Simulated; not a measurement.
# O4P4H2Li2, a composed functional: a self-consistent calculation at fixed positions

Program: an electronic-structure code (development build), plane waves with its own PAW datasets. The cell is a known structure type with other elements put in, then strained and with its atoms displaced. It was generated, and needn't be a real material.

## Input

Lengths are in Å, energies in eV and positions fractional. Keys for the starting density, mixing and convergence are left out.

```yaml
crystal:
  lattice:
    - [3.66655, 0.007789, -0.006465]
    - [1.073776, 5.348203, 0.012842]
    - [0.473745, 1.853755, 8.047101]
  atoms:
    - { symbol: O, position: [0.905897, 0.800644, 0.722231] }
    - { symbol: O, position: [0.111447, 0.169658, 0.271221] }
    - { symbol: O, position: [0.599779, 0.274745, 0.647348] }
    - { symbol: O, position: [0.382266, 0.744914, 0.359518] }
    - { symbol: P, position: [0.80286, 0.046916, 0.751432] }
    - { symbol: P, position: [0.196019, 0.933104, 0.253135] }
    - { symbol: P, position: [0.88276, 0.123858, 0.934757] }
    - { symbol: P, position: [0.100692, 0.872325, 0.07361] }
    - { symbol: H, position: [0.873192, 0.317381, 0.945818] }
    - { symbol: H, position: [0.092864, 0.664103, 0.055277] }
    - { symbol: Li, position: [0.484261, 0.675428, 0.613555] }
    - { symbol: Li, position: [0.553558, 0.296399, 0.38481] }
kpoints:
  mp_grid: { grid: [5, 4, 3], shift: [0.5, 0.0, 0.5] }
magnetization:
  spin_polarized: false
scf:
  occupations: { method: fermi_dirac }
  lower_state_search: "off"
hamiltonian:
  pseudopotentials: { kind: paw }
  xc: { exchange: b88, correlation: none }
basis:
  ecutwfc: 420
```

## Result

- Free energy: -5632.2486 eV per cell, -469.3541 eV per atom (its zero depends on the PAW datasets)
- Energy extrapolated to zero smearing: -5632.1770 eV per cell
- Valence electrons: 52
- k-points at the start of the run: 31
- Spin: not polarised

Electrons near each atom are the smooth valence density's integral over a sphere (radii in Å: O 0.95, P 1.39, H 0.66, Li 1.40). The spheres may overlap, only waves up to 11 Å⁻¹ are summed, and the values aren't ionic charges.

| Atom | Electrons |
|---|---|
| O 1 | 6.00 |
| O 2 | 6.14 |
| O 3 | 5.98 |
| O 4 | 6.18 |
| P 5 | 9.31 |
| P 6 | 10.91 |
| P 7 | 6.79 |
| P 8 | 6.81 |
| H 9 | 1.07 |
| H 10 | 0.95 |
| Li 11 | 2.80 |
| Li 12 | 2.58 |

Long-wave Fourier components of the smooth valence density, as its integral over the cell times exp(-iG·r), in electrons:

| h k l | d, Å | Re | Im |
|---|---|---|---|
| 0 0 1 | 8.043 | -3.29 | -0.07 |
| 0 1 0 | 5.206 | 12.3 | 0.74 |
| 0 1 1 | 4.908 | 5.86 | -2.14 |
| 0 0 2 | 4.021 | -12.1 | -0.39 |
| 0 1 -1 | 3.978 | 3.92 | 1.13 |
| 0 1 2 | 3.603 | -5.91 | 0.85 |
| 1 0 0 | 3.593 | 3.03 | -0.16 |
| 1 0 1 | 3.293 | -4.77 | -0.02 |
| 1 0 -1 | 3.268 | 25.2 | 0.71 |
| 1 1 0 | 3.264 | 13.7 | 0.20 |
| 1 1 1 | 3.198 | -15.7 | -0.18 |
| 0 1 -2 | 2.882 | -5.03 | -1.17 |
| 1 1 -1 | 2.876 | 11.5 | 0.81 |
| 1 1 2 | 2.746 | 7.64 | 0.35 |

This state isn't known to be the ground state.
